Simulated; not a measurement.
# Ni4O4Hg2, PBE +U: a self-consistent calculation at fixed positions

Program: an electronic-structure code (development build), plane waves with its own PAW datasets. The cell is a known structure type with other elements put in, at an estimated volume. It was generated, and needn't be a real material.

## Input

Lengths are in Å, energies in eV and positions fractional. Keys for the starting density, mixing and convergence are left out.

```yaml
crystal:
  lattice:
    - [1.56224349, 4.68673148, -6.08785282]
    - [3.12448799, 0.0, 0.0]
    - [-1.56224349, 1.5622445, 6.08785282]
  atoms:
    - { symbol: Ni, position: [0.3375, 0.325, 0.9875] }
    - { symbol: Ni, position: [0.8375, 0.325, 0.4875] }
    - { symbol: Ni, position: [0.1625, 0.675, 0.5125] }
    - { symbol: Ni, position: [0.6625, 0.675, 0.0125] }
    - { symbol: O, position: [0.426, 0.148, 0.722] }
    - { symbol: O, position: [0.926, 0.148, 0.222] }
    - { symbol: O, position: [0.074, 0.852, 0.778] }
    - { symbol: O, position: [0.574, 0.852, 0.278] }
    - { symbol: Hg, position: [0.0, 0.0, 0.0] }
    - { symbol: Hg, position: [0.5, 0.0, 0.5] }
kpoints:
  mp_grid: { grid: [3, 6, 4], shift: [0.5, 0.0, 0.5] }
magnetization:
  spin_polarized: true
scf:
  occupations: { method: gaussian, width: 0.1365 }
hamiltonian:
  pseudopotentials: { kind: paw }
  xc: pbe
  hubbard:
    projectors: all-electron-ortho-atomic
    sites: [{ species: Ni, l: d, u_eff: 6.27 }]
basis:
  ecutwfc: 420
```

## Result

- Free energy: -53236.9419 eV per cell, -5323.6942 eV per atom (its zero depends on the PAW datasets)
- Energy extrapolated to zero smearing: -53236.9417 eV per cell
- Valence electrons: 136
- k-points at the start of the run: 36 (the crystal's symmetry wasn't imposed)
- Spin: collinear
- Total spin moment of the cell: about 0.0 μB

Electrons near each atom are the smooth valence density's integral over a sphere (radii in Å: Ni 1.38, O 0.95, Hg 1.40). The spheres may overlap, only waves up to 11 Å⁻¹ are summed, and the values aren't ionic charges. The spin moments are the program's own, from other spheres that don't overlap.

| Atom | Electrons | Spin moment, μB |
|---|---|---|
| Ni 1 | 17.39 | 0.95 |
| Ni 2 | 17.39 | -0.95 |
| Ni 3 | 17.39 | -0.95 |
| Ni 4 | 17.39 | 0.95 |
| O 5 | 5.81 | 0.00 |
| O 6 | 5.81 | 0.00 |
| O 7 | 5.81 | 0.00 |
| O 8 | 5.81 | 0.00 |
| Hg 9 | 19.60 | 0.00 |
| Hg 10 | 19.60 | 0.00 |

Long-wave Fourier components of the smooth valence density, as its integral over the cell times exp(-iG·r), in electrons:

| h k l | d, Å | Re | Im |
|---|---|---|---|
| 1 0 -1 | 6.088 | -10.5 | 0.00 |
| 2 0 -2 | 3.044 | -6.72 | 0.00 |
| 0 1 0 | 3.026 | 10.7 | 0.00 |
| 1 0 1 | 3.026 | 10.7 | 0.00 |
| 1 1 -1 | 3.026 | 10.7 | 0.00 |
| 2 0 0 | 3.026 | 10.7 | 0.00 |
| 0 0 2 | 2.476 | 55.0 | 0.00 |
| 1 -1 -1 | 2.476 | 55.0 | 0.00 |
| 2 1 -2 | 2.476 | 55.0 | 0.00 |
| 3 0 -1 | 2.476 | 55.0 | 0.00 |
| 1 -1 1 | 2.209 | 77.4 | 0.00 |
| 2 1 0 | 2.209 | 77.4 | 0.00 |
| 1 1 1 | 2.077 | -13.0 | 0.00 |
| 0 1 -2 | 2.077 | -13.0 | 0.00 |

This state isn't known to be the ground state.
